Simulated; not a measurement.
# Fe2Cl2O2, a composed functional: a self-consistent calculation at fixed positions

Program: an electronic-structure code (development build), plane waves with its own PAW datasets. The cell is strained, with displaced atoms. It was generated, and needn't be a real material.

## Input

Lengths are in Å, energies in eV and positions fractional. Keys for the starting density, mixing and convergence are left out.

```yaml
crystal:
  lattice:
    - [3.851385, -0.016392, -0.119901]
    - [-0.03344, 7.696478, -0.237163]
    - [-0.105512, -0.102306, 3.383539]
  atoms:
    - { symbol: Fe, position: [0.974278, 0.112986, 0.508329], spin: 4.0 }
    - { symbol: Fe, position: [0.51795, 0.880954, 0.996341], spin: 4.0 }
    - { symbol: Cl, position: [0.039098, 0.295431, 0.06319] }
    - { symbol: Cl, position: [0.506361, 0.700414, 0.470475] }
    - { symbol: O, position: [0.018868, 0.893146, 0.972331] }
    - { symbol: O, position: [0.516219, 0.096127, 0.485715] }
kpoints:
  mp_grid: { grid: [5, 3, 5], shift: [0, 0, 0] }
magnetization:
  spin_polarized: true
scf:
  occupations: { method: fermi_dirac }
hamiltonian:
  pseudopotentials: { kind: paw }
  xc:
    exchange: pbe
    correlation: pbe
    exx: [{ coeff: 0.209, omega: 0.634 }, { coeff: 0.14 }]
basis:
  ecutwfc: 420
```

## Result

- Free energy: -12254.4820 eV per cell, -2042.4137 eV per atom (its zero depends on the PAW datasets)
- Energy extrapolated to zero smearing: -12254.4819 eV per cell
- Valence electrons: 58
- k-points at the start of the run: 38
- Spin: collinear
- Total spin moment of the cell: about 10.0 μB

Electrons near each atom are the smooth valence density's integral over a sphere (radii in Å: Fe 1.40, Cl 1.28, O 0.95). The spheres may overlap, only waves up to 11 Å⁻¹ are summed, and the values aren't ionic charges. The spin moments are the program's own, from other spheres that don't overlap.

| Atom | Electrons | Spin moment, μB |
|---|---|---|
| Fe 1 | 15.92 | 3.63 |
| Fe 2 | 15.77 | 3.83 |
| Cl 3 | 6.38 | 0.21 |
| Cl 4 | 6.39 | 0.22 |
| O 5 | 5.68 | 0.47 |
| O 6 | 5.72 | 0.46 |

Long-wave Fourier components of the smooth valence density, as its integral over the cell times exp(-iG·r), in electrons:

| h k l | d, Å | Re | Im |
|---|---|---|---|
| 0 1 0 | 7.685 | 27.7 | 0.69 |
| 1 0 0 | 3.846 | -0.20 | 2.44 |
| 0 2 0 | 3.843 | -1.95 | 0.11 |
| 1 -1 0 | 3.455 | 0.31 | 20.4 |
| 1 1 0 | 3.423 | 0.07 | -15.0 |
| 0 0 1 | 3.374 | -0.30 | -1.07 |
| 0 1 -1 | 3.162 | 0.92 | 12.2 |
| 0 1 1 | 3.022 | -1.58 | 15.2 |
| 1 -2 0 | 2.734 | -1.61 | 10.5 |
| 1 2 0 | 2.703 | 2.07 | -8.67 |
| 1 0 -1 | 2.619 | -6.76 | -2.96 |
| 0 2 -1 | 2.616 | -0.79 | 29.6 |
| 0 3 0 | 2.562 | -10.3 | -0.79 |
| 1 1 -1 | 2.510 | -11.1 | -2.35 |

This state isn't known to be the ground state.
